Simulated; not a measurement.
# Ca3Li3Pb3, a composed functional: a self-consistent calculation at fixed positions

Program: an electronic-structure code (development build), plane waves with its own PAW datasets. The cell is strained, with displaced atoms. It was generated, and needn't be a real material.

## Input

Lengths are in Å, energies in eV and positions fractional. Keys for the starting density, mixing and convergence are left out.

```yaml
crystal:
  lattice:
    - [2.535684, 4.214507, -0.103213]
    - [-2.418391, 4.146787, -0.128872]
    - [0.057164, -0.29852, 10.835575]
  atoms:
    - { symbol: Ca, position: [0.997264, 0.995054, 0.339892] }
    - { symbol: Ca, position: [0.985868, 0.013249, 0.670213] }
    - { symbol: Ca, position: [0.006653, 0.030157, 0.999081] }
    - { symbol: Li, position: [0.695634, 0.683195, 0.213478] }
    - { symbol: Li, position: [0.697359, 0.640439, 0.791196] }
    - { symbol: Li, position: [0.311722, 0.347879, 0.494481] }
    - { symbol: Pb, position: [0.309923, 0.361299, 0.154072] }
    - { symbol: Pb, position: [0.359757, 0.311842, 0.842551] }
    - { symbol: Pb, position: [0.665725, 0.641535, 0.503264] }
kpoints:
  mp_grid: { grid: [3, 3, 1], shift: [0, 0, 0] }
magnetization:
  spin_polarized: false
scf:
  occupations: { method: fermi_dirac }
hamiltonian:
  pseudopotentials: { kind: paw }
  xc:
    exchange: pbe
    correlation: pbe
    exx: { coeff: 0.11, omega: 0.244 }
basis:
  ecutwfc: 420
```

## Result

The hybrid ran on the mesh above. Its free energy and density were then corrected to a 4×4×2 mesh, by adding the change that a PBE run showed between the two meshes.

- Free energy: -41793.8757 eV per cell, -4643.7640 eV per atom (its zero depends on the PAW datasets)
- Valence electrons: 81
- k-points at the start of the run: 5
- Spin: not polarised

Electrons near each atom are the smooth valence density's integral over a sphere (radii in Å: Ca 1.40, Li 1.40, Pb 1.40). The spheres may overlap, only waves up to 11 Å⁻¹ are summed, and the values aren't ionic charges.

| Atom | Electrons |
|---|---|
| Ca 1 | 8.42 |
| Ca 2 | 8.43 |
| Ca 3 | 8.42 |
| Li 4 | 2.70 |
| Li 5 | 2.72 |
| Li 6 | 2.71 |
| Pb 7 | 12.15 |
| Pb 8 | 12.16 |
| Pb 9 | 12.20 |

Long-wave Fourier components of the smooth valence density, as its integral over the cell times exp(-iG·r), in electrons:

| h k l | d, Å | Re | Im |
|---|---|---|---|
| 0 0 1 | 10.823 | -0.08 | 0.67 |
| 0 0 2 | 5.411 | 1.20 | 0.22 |
| 1 0 0 | 4.313 | 3.74 | -5.82 |
| 0 1 0 | 4.208 | 0.87 | -8.83 |
| 1 1 0 | 4.175 | 3.98 | 5.34 |
| 1 0 -1 | 4.032 | 1.74 | -13.3 |
| 1 0 1 | 3.981 | -1.95 | -17.2 |
| 0 1 -1 | 3.973 | -1.10 | -16.8 |
| 1 1 -1 | 3.970 | -2.19 | 13.5 |
| 0 1 1 | 3.873 | 3.17 | -13.0 |
| 1 1 1 | 3.824 | -0.71 | 14.3 |
| 0 0 3 | 3.607 | -12.3 | -1.21 |
| 1 0 -2 | 3.404 | 0.27 | 8.51 |
| 1 1 -2 | 3.398 | 1.53 | -11.5 |

This state isn't known to be the ground state.
